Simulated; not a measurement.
# Si2Os2Ho, PBE: a self-consistent calculation at fixed positions

Program: an electronic-structure code (development build), plane waves with its own PAW datasets. The cell is strained, with displaced atoms. It was generated, and needn't be a real material.

## Input

Lengths are in Å, energies in eV and positions fractional. Keys for the starting density, mixing and convergence are left out.

```yaml
crystal:
  lattice:
    - [0.000278, 4.044242, 0.000664]
    - [4.039857, 0.000278, 0.001149]
    - [2.018722, 2.021483, -4.739681]
  atoms:
    - { symbol: Si, position: [0.360036, 0.405969, 0.227983] }
    - { symbol: Si, position: [0.62828, 0.629823, 0.783087] }
    - { symbol: Os, position: [0.709671, 0.228318, 0.555409] }
    - { symbol: Os, position: [0.203695, 0.726334, 0.497796] }
    - { symbol: Ho, position: [0.067728, 0.003965, 0.998875] }
kpoints:
  mp_grid: { grid: [5, 5, 4], shift: [0.5, 0.0, 0.5] }
magnetization:
  spin_polarized: false
scf:
  occupations: { method: fermi_dirac }
  lower_state_search: "off"
hamiltonian:
  pseudopotentials: { kind: paw }
  xc: pbe
basis:
  ecutwfc: 420
```

## Result

- Free energy: -35358.7062 eV per cell, -7071.7412 eV per atom (its zero depends on the PAW datasets)
- Energy extrapolated to zero smearing: -35358.3692 eV per cell
- Valence electrons: 61
- k-points at the start of the run: 50
- Spin: not polarised

Electrons near each atom are the smooth valence density's integral over a sphere (radii in Å: Si 1.40, Os 1.40, Ho 1.40). The spheres may overlap, only waves up to 11 Å⁻¹ are summed, and the values aren't ionic charges.

| Atom | Electrons |
|---|---|
| Si 1 | 4.27 |
| Si 2 | 4.70 |
| Os 3 | 15.26 |
| Os 4 | 15.28 |
| Ho 5 | 19.19 |

Long-wave Fourier components of the smooth valence density, as its integral over the cell times exp(-iG·r), in electrons:

| h k l | d, Å | Re | Im |
|---|---|---|---|
| 0 0 1 | 4.741 | -6.48 | 4.26 |
| 1 0 0 | 3.720 | 12.1 | -6.40 |
| 1 0 1 | 3.720 | 6.67 | -6.81 |
| 0 1 0 | 3.717 | 12.6 | -0.07 |
| 0 1 1 | 3.716 | 16.9 | 0.02 |
| 1 1 1 | 2.858 | -2.64 | -10.1 |
| 1 -1 0 | 2.858 | -3.19 | -7.09 |
| 1 0 -1 | 2.491 | 13.5 | -3.85 |
| 0 1 -1 | 2.490 | 9.85 | -1.21 |
| 1 0 2 | 2.490 | 16.6 | -5.06 |
| 0 1 2 | 2.489 | 7.07 | 0.75 |
| 1 1 0 | 2.449 | 23.4 | 0.75 |
| 1 -1 1 | 2.448 | 24.9 | -4.91 |
| 1 -1 -1 | 2.447 | 23.9 | -0.50 |

This state isn't known to be the ground state.
